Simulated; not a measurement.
# K2TiF6, a composed functional: a self-consistent calculation at fixed positions

Program: an electronic-structure code (development build), plane waves with its own PAW datasets. The cell is a known structure type with other elements put in, at an estimated volume. It was generated, and needn't be a real material.

## Input

Lengths are in Å, energies in eV and positions fractional. Keys for the starting density, mixing and convergence are left out.

```yaml
crystal:
  lattice:
    - [3.243256, 5.617484, 0.0]
    - [-3.243256, 5.617484, 0.0]
    - [0.0, 0.0, 3.711076]
  atoms:
    - { symbol: K, position: [0.3333, 0.3334, 0.5] }
    - { symbol: K, position: [0.6667, 0.6666, 0.5] }
    - { symbol: Ti, position: [0.0, 0.0, 0.0] }
    - { symbol: F, position: [0.233, 0.767, 0.5] }
    - { symbol: F, position: [0.767, 0.0, 0.5] }
    - { symbol: F, position: [0.0, 0.233, 0.5] }
    - { symbol: F, position: [0.662, 0.338, 0.0] }
    - { symbol: F, position: [0.338, 0.0, 0.0] }
    - { symbol: F, position: [0.0, 0.662, 0.0] }
kpoints:
  mp_grid: { grid: [2, 2, 4], shift: [0, 0, 0] }
magnetization:
  spin_polarized: false
scf:
  occupations: { method: fermi_dirac, width: 0.0246 }
hamiltonian:
  pseudopotentials: { kind: paw }
  xc:
    exchange: pbe
    correlation: pbe
    exx: { coeff: 0.356, omega: 0.138 }
basis:
  ecutwfc: 420
```

## Result

The hybrid ran on the mesh above. Its free energy and density were then corrected to a 3×3×5 mesh, by adding the change that a PBE run showed between the two meshes.

- Free energy: -10433.6507 eV per cell, -1159.2945 eV per atom (its zero depends on the PAW datasets)
- Valence electrons: 72
- k-points at the start of the run: 9
- Spin: not polarised

Electrons near each atom are the smooth valence density's integral over a sphere (radii in Å: K 1.40, Ti 1.40, F 0.96). The spheres may overlap, only waves up to 11 Å⁻¹ are summed, and the values aren't ionic charges.

| Atom | Electrons |
|---|---|
| K 1 | 7.86 |
| K 2 | 7.86 |
| Ti 3 | 9.95 |
| F 4 | 6.70 |
| F 5 | 6.70 |
| F 6 | 6.70 |
| F 7 | 6.68 |
| F 8 | 6.69 |
| F 9 | 6.68 |

Long-wave Fourier components of the smooth valence density, as the integral over the cell of the density times exp(-iG·r), in electrons:

| h k l | d, Å | Re | Im |
|---|---|---|---|
| 0 1 0 | 5.617 | 9.96 | 0.00 |
| 1 1 0 | 5.617 | 9.97 | 0.00 |
| 1 0 0 | 5.617 | 9.97 | 0.00 |
| 0 0 1 | 3.711 | -4.24 | 0.00 |
| 1 2 0 | 3.243 | 5.01 | -4.82 |
| 1 -1 0 | 3.243 | 5.01 | -4.82 |
| 2 1 0 | 3.243 | 5.00 | 4.82 |
| 0 1 1 | 3.096 | 5.11 | 0.00 |
| 0 1 -1 | 3.096 | 5.11 | 0.00 |
| 1 0 1 | 3.096 | 5.10 | 0.00 |
| 1 0 -1 | 3.096 | 5.10 | 0.00 |
| 1 1 1 | 3.096 | 5.10 | 0.00 |
| 1 1 -1 | 3.096 | 5.10 | 0.00 |
| 0 2 0 | 2.809 | -2.88 | 0.00 |

This state isn't known to be the ground state.
